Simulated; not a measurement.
# LiGa2Ir, PBE: a self-consistent calculation at fixed positions

Program: an electronic-structure code (development build), plane waves with its own PAW datasets. The cell is a known structure type with other elements put in, at an estimated volume. It was generated, and needn't be a real material.

## Input

Lengths are in Å, energies in eV and positions fractional. Keys for the starting density, mixing and convergence are left out.

```yaml
crystal:
  lattice:
    - [0.0, 3.034653, 3.034653]
    - [3.034653, 0.0, 3.034653]
    - [3.034653, 3.034653, 0.0]
  atoms:
    - { symbol: Li, position: [0.0, 0.0, 0.0] }
    - { symbol: Ga, position: [0.25, 0.25, 0.25] }
    - { symbol: Ga, position: [0.75, 0.75, 0.75] }
    - { symbol: Ir, position: [0.5, 0.5, 0.5] }
kpoints:
  mp_grid: { grid: [5, 5, 5], shift: [0.0, 0.0, 0.0] }
magnetization:
  spin_polarized: false
scf:
  occupations: { method: cold, width: 0.0667 }
  lower_state_search: "off"
hamiltonian:
  pseudopotentials: { kind: paw }
  xc: pbe
basis:
  ecutwfc: 420
```

## Result

- Free energy: -19707.9265 eV per cell, -4926.9816 eV per atom (its zero depends on the PAW datasets)
- Energy extrapolated to zero smearing: -19707.9273 eV per cell
- Valence electrons: 46
- k-points at the start of the run: 10
- Spin: not polarised

Electrons near each atom are the smooth valence density's integral over a sphere (radii in Å: Li 1.40, Ga 1.40, Ir 1.40). The spheres may overlap, only waves up to 11 Å⁻¹ are summed, and the values aren't ionic charges.

| Atom | Electrons |
|---|---|
| Li 1 | 3.17 |
| Ga 2 | 12.20 |
| Ga 3 | 12.20 |
| Ir 4 | 16.20 |

Long-wave Fourier components of the smooth valence density, as the integral over the cell of the density times exp(-iG·r), in electrons:

| h k l | d, Å | Re | Im |
|---|---|---|---|
| 0 0 1 | 3.504 | -9.40 | 0.00 |
| 0 1 0 | 3.504 | -9.40 | 0.00 |
| 1 0 0 | 3.504 | -9.40 | 0.00 |
| 1 1 1 | 3.504 | -9.40 | 0.00 |
| 0 1 1 | 3.035 | -6.26 | 0.00 |
| 1 0 1 | 3.035 | -6.26 | 0.00 |
| 1 1 0 | 3.035 | -6.26 | 0.00 |
| 0 1 -1 | 2.146 | 22.5 | 0.00 |
| 1 0 -1 | 2.146 | 22.5 | 0.00 |
| 1 1 2 | 2.146 | 22.5 | 0.00 |
| 1 2 1 | 2.146 | 22.5 | 0.00 |
| 1 -1 0 | 2.146 | 22.5 | 0.00 |
| 2 1 1 | 2.146 | 22.5 | 0.00 |
| 0 1 2 | 1.830 | -3.30 | 0.00 |

This state isn't known to be the ground state.
